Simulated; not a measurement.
# ZnHg3, PBE: a self-consistent calculation at fixed positions

Program: an electronic-structure code (development build), plane waves with its own PAW datasets. The cell is a known structure type with other elements put in, at an estimated volume. It was generated, and needn't be a real material.

## Input

Lengths are in Å, energies in eV and positions fractional. Keys for the starting density, mixing and convergence are left out.

```yaml
crystal:
  lattice:
    - [4.470114, 0.0, 0.0]
    - [0.0, 4.470114, 0.0]
    - [0.0, 0.0, 4.470114]
  atoms:
    - { symbol: Zn, position: [0.0, 0.0, 0.0] }
    - { symbol: Hg, position: [0.0, 0.5, 0.5] }
    - { symbol: Hg, position: [0.5, 0.0, 0.5] }
    - { symbol: Hg, position: [0.5, 0.5, 0.0] }
kpoints:
  mp_grid: { grid: [4, 4, 4], shift: [0.5, 0.5, 0.5] }
magnetization:
  spin_polarized: false
scf:
  occupations: { method: fermi_dirac }
  lower_state_search: "off"
hamiltonian:
  pseudopotentials: { kind: paw }
  xc: pbe
basis:
  ecutwfc: 420
```

## Result

- Free energy: -44758.8446 eV per cell, -11189.7112 eV per atom (its zero depends on the PAW datasets)
- Energy extrapolated to zero smearing: -44758.8023 eV per cell
- Valence electrons: 72
- k-points at the start of the run: 4
- Spin: not polarised

Electrons near each atom are the smooth valence density's integral over a sphere (radii in Å: Zn 1.40, Hg 1.40). The spheres may overlap, only waves up to 11 Å⁻¹ are summed, and the values aren't ionic charges.

| Atom | Electrons |
|---|---|
| Zn 1 | 10.92 |
| Hg 2 | 18.59 |
| Hg 3 | 18.59 |
| Hg 4 | 18.59 |

Long-wave Fourier components of the smooth valence density, as its integral over the cell times exp(-iG·r), in electrons:

| h k l | d, Å | Re | Im |
|---|---|---|---|
| 0 0 1 | 4.470 | -5.96 | 0.00 |
| 0 1 0 | 4.470 | -5.96 | 0.00 |
| 1 0 0 | 4.470 | -5.96 | 0.00 |
| 0 1 1 | 3.161 | -4.41 | 0.00 |
| 0 1 -1 | 3.161 | -4.41 | 0.00 |
| 1 0 1 | 3.161 | -4.41 | 0.00 |
| 1 0 -1 | 3.161 | -4.41 | 0.00 |
| 1 1 0 | 3.161 | -4.41 | 0.00 |
| 1 -1 0 | 3.161 | -4.41 | 0.00 |
| 1 1 1 | 2.581 | 40.2 | 0.00 |
| 1 1 -1 | 2.581 | 40.2 | 0.00 |
| 1 -1 1 | 2.581 | 40.2 | 0.00 |
| 1 -1 -1 | 2.581 | 40.2 | 0.00 |
| 0 0 2 | 2.235 | 34.3 | 0.00 |

This state isn't known to be the ground state.
